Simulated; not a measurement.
# W, a composed functional: a self-consistent calculation at fixed positions

Program: an electronic-structure code (development build), plane waves with its own PAW datasets. The cell matches entry 9006498 of the Crystallography Open Database, at 1.022 times its volume per atom.

## Input

Lengths are in Å, energies in eV and positions fractional. Keys for the starting density, mixing and convergence are left out.

```yaml
crystal:
  lattice:
    - [-1.60817562, 1.60817562, 1.60817562]
    - [1.60817562, -1.60817562, 1.60817562]
    - [1.60817562, 1.60817562, -1.60817562]
  atoms:
    - { symbol: W, position: [0.0, 0.0, 0.0] }
kpoints:
  mp_grid: { grid: [5, 5, 5], shift: [0, 0, 0] }
magnetization:
  spin_polarized: false
scf:
  occupations: { method: fermi_dirac }
hamiltonian:
  pseudopotentials: { kind: paw }
  xc: { preset: r2scan0, exx: 0.271 }
basis:
  ecutwfc: 500
```

## Result

The hybrid ran on the mesh above. Its free energy and density were then corrected to a 8×8×8 mesh, by adding the change that an r2SCAN run showed between the two meshes.

- Free energy: -10392.8031 eV per cell, -10392.8031 eV per atom (its zero depends on the PAW datasets)
- Valence electrons: 14
- k-points at the start of the run: 10
- Spin: not polarised

Electrons near each atom are the smooth valence density's integral over a sphere (radii in Å: W 1.40). The spheres may overlap, only waves up to 11 Å⁻¹ are summed, and the values aren't ionic charges.

| Atom | Electrons |
|---|---|
| W 1 | 12.50 |

Long-wave Fourier components of the smooth valence density, as its integral over the cell times exp(-iG·r), in electrons:

| h k l | d, Å | Re | Im |
|---|---|---|---|
| 0 0 1 | 2.274 | 4.87 | 0.00 |
| 0 1 0 | 2.274 | 4.87 | 0.00 |
| 0 1 -1 | 2.274 | 4.87 | 0.00 |
| 1 0 0 | 2.274 | 4.87 | 0.00 |
| 1 0 -1 | 2.274 | 4.87 | 0.00 |
| 1 -1 0 | 2.274 | 4.87 | 0.00 |
| 1 1 -1 | 1.608 | 2.21 | 0.00 |
| 1 -1 1 | 1.608 | 2.21 | 0.00 |
| 1 -1 -1 | 1.608 | 2.21 | 0.00 |
| 0 1 1 | 1.313 | 1.10 | 0.00 |
| 0 1 -2 | 1.313 | 1.10 | 0.00 |
| 0 2 -1 | 1.313 | 1.10 | 0.00 |
| 1 0 1 | 1.313 | 1.10 | 0.00 |
| 1 0 -2 | 1.313 | 1.10 | 0.00 |

This state isn't known to be the ground state.
